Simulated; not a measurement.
# F6MgO, r2SCAN: a self-consistent calculation at fixed positions

Program: an electronic-structure code (development build), plane waves with its own PAW datasets. The cell is a known structure type with other elements put in, at an estimated volume. It was generated, and needn't be a real material.

## Input

Lengths are in Å, energies in eV and positions fractional. Keys for the starting density, mixing and convergence are left out.

```yaml
crystal:
  lattice:
    - [2.429228, 4.20754, 0.0]
    - [-2.429228, 4.20754, 0.0]
    - [0.0, -2.805027, 4.383664]
  atoms:
    - { symbol: F, position: [0.244, 0.624, 0.775] }
    - { symbol: F, position: [0.907, 0.244, 0.775] }
    - { symbol: F, position: [0.624, 0.907, 0.775] }
    - { symbol: F, position: [0.756, 0.376, 0.225] }
    - { symbol: F, position: [0.093, 0.756, 0.225] }
    - { symbol: F, position: [0.376, 0.093, 0.225] }
    - { symbol: Mg, position: [0.5, 0.5, 0.5] }
    - { symbol: O, position: [0.0, 0.0, 0.0] }
kpoints:
  mp_grid: { grid: [5, 5, 4], shift: [0.5, 0.5, 0.5] }
magnetization:
  spin_polarized: false
scf:
  occupations: { method: fermi_dirac, width: 0.0247 }
  lower_state_search: "off"
hamiltonian:
  pseudopotentials: { kind: paw }
  xc: r2scan
total_charge: -1
basis:
  ecutwfc: 500
```

## Result

- Free energy: -7339.7247 eV per cell, -917.4656 eV per atom (its zero depends on the PAW datasets)
- Energy extrapolated to zero smearing: -7339.7074 eV per cell
- Valence electrons: 59
- k-points at the start of the run: 50
- Spin: not polarised

Electrons near each atom are the smooth valence density's integral over a sphere (radii in Å: F 0.96, Mg 1.40, O 0.95). The spheres may overlap, only waves up to 11 Å⁻¹ are summed, and the values aren't ionic charges.

| Atom | Electrons |
|---|---|
| F 1 | 6.65 |
| F 2 | 6.65 |
| F 3 | 6.65 |
| F 4 | 6.65 |
| F 5 | 6.65 |
| F 6 | 6.65 |
| Mg 7 | 9.69 |
| O 8 | 5.11 |

Long-wave Fourier components of the smooth valence density, as its integral over the cell times exp(-iG·r), in electrons:

| h k l | d, Å | Re | Im |
|---|---|---|---|
| 0 0 1 | 4.384 | 2.68 | 0.00 |
| 0 1 0 | 4.007 | -1.22 | 0.00 |
| 1 1 -1 | 4.007 | -1.22 | 0.00 |
| 1 0 0 | 4.007 | -1.22 | 0.00 |
| 0 1 -1 | 3.544 | 15.1 | 0.00 |
| 1 1 0 | 3.544 | 15.1 | 0.00 |
| 1 0 -1 | 3.544 | 15.1 | 0.00 |
| 0 1 1 | 2.591 | 7.82 | 0.00 |
| 1 1 -2 | 2.591 | 7.82 | 0.00 |
| 1 0 1 | 2.591 | 7.82 | 0.00 |
| 1 2 -1 | 2.429 | -3.98 | 0.00 |
| 1 -1 0 | 2.429 | -3.98 | 0.00 |
| 2 1 -1 | 2.429 | -3.98 | 0.00 |
| 0 1 -2 | 2.230 | -3.76 | 0.00 |

This state isn't known to be the ground state.
